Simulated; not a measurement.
# Ta2S4Sn2Mo2O4, PBE: a self-consistent calculation at fixed positions

Program: an electronic-structure code (development build), plane waves with its own PAW datasets. The cell is a stack of two films. It was generated, and needn't be a real material.

## Input

Lengths are in Å, energies in eV and positions fractional. Keys for the starting density, mixing and convergence are left out.

```yaml
crystal:
  lattice:
    - [3.037035, 0.000658, 0.004931]
    - [0.821098, 3.893941, 0.031946]
    - [0.032936, 0.162306, 19.854665]
  atoms:
    - { symbol: Ta, position: [0.260439, 0.858364, 0.117964] }
    - { symbol: Ta, position: [0.591871, 0.143806, 0.448338] }
    - { symbol: S, position: [0.92101, 0.477321, 0.054383] }
    - { symbol: S, position: [0.915057, 0.514678, 0.393072] }
    - { symbol: S, position: [0.912205, 0.472551, 0.171404] }
    - { symbol: S, position: [0.979746, 0.435626, 0.523245] }
    - { symbol: Sn, position: [0.918568, 0.503914, 0.624194] }
    - { symbol: Sn, position: [0.992786, 0.437275, 0.280921] }
    - { symbol: Mo, position: [0.737945, 0.78322, 0.796438], spin: 2.0 }
    - { symbol: Mo, position: [0.191784, 0.364795, 0.952066], spin: -2.0 }
    - { symbol: O, position: [0.695052, 0.092233, 0.896642] }
    - { symbol: O, position: [0.214861, 0.032102, 0.763088] }
    - { symbol: O, position: [0.704095, 0.469405, 0.725257] }
    - { symbol: O, position: [0.218302, 0.586614, 0.856149] }
kpoints:
  mp_grid: { grid: [6, 5, 1], shift: [0.0, 0.5, 0.5] }
magnetization:
  spin_polarized: true
scf:
  occupations: { method: fermi_dirac }
hamiltonian:
  pseudopotentials: { kind: paw }
  xc: pbe
basis:
  ecutwfc: 420
```

## Result

- Free energy: -47693.9232 eV per cell, -3406.7088 eV per atom (its zero depends on the PAW datasets)
- Energy extrapolated to zero smearing: -47693.7728 eV per cell
- Valence electrons: 130
- k-points at the start of the run: 16
- Spin: collinear
- Total spin moment of the cell: about -0.7 μB

Electrons near each atom are the smooth valence density's integral over a sphere (radii in Å: Ta 1.40, S 1.32, Sn 1.40, Mo 1.40, O 0.95). The spheres may overlap, only waves up to 11 Å⁻¹ are summed, and the values aren't ionic charges. The spin moments are the program's own, from other spheres that don't overlap.

| Atom | Electrons | Spin moment, μB |
|---|---|---|
| Ta 1 | 11.44 | 0.02 |
| Ta 2 | 11.51 | 0.00 |
| S 3 | 5.85 | 0.00 |
| S 4 | 5.86 | 0.00 |
| S 5 | 5.97 | 0.00 |
| S 6 | 5.96 | 0.00 |
| Sn 7 | 12.63 | 0.00 |
| Sn 8 | 12.61 | 0.00 |
| Mo 9 | 13.35 | 0.04 |
| Mo 10 | 12.67 | -0.44 |
| O 11 | 5.57 | -0.03 |
| O 12 | 5.74 | 0.00 |
| O 13 | 5.64 | 0.00 |
| O 14 | 5.72 | 0.00 |

Long-wave Fourier components of the smooth valence density, as its integral over the cell times exp(-iG·r), in electrons:

| h k l | d, Å | Re | Im |
|---|---|---|---|
| 0 0 1 | 19.853 | 7.89 | 10.9 |
| 0 0 2 | 9.926 | -4.79 | 7.91 |
| 0 0 3 | 6.618 | -10.3 | -6.38 |
| 0 0 4 | 4.963 | -3.07 | 1.01 |
| 0 0 5 | 3.970 | -2.62 | -0.43 |
| 0 1 0 | 3.893 | -27.2 | -6.00 |
| 0 1 1 | 3.832 | -1.71 | 9.47 |
| 0 1 -1 | 3.809 | 12.0 | 5.23 |
| 0 1 2 | 3.644 | 12.5 | -8.33 |
| 0 1 -2 | 3.605 | -6.05 | -21.1 |
| 0 1 3 | 3.380 | -6.38 | -32.7 |
| 0 1 -3 | 3.332 | -31.7 | 8.47 |
| 0 0 6 | 3.309 | -14.6 | 30.8 |
| 0 1 4 | 3.087 | 18.3 | -8.33 |

This state isn't known to be the ground state.
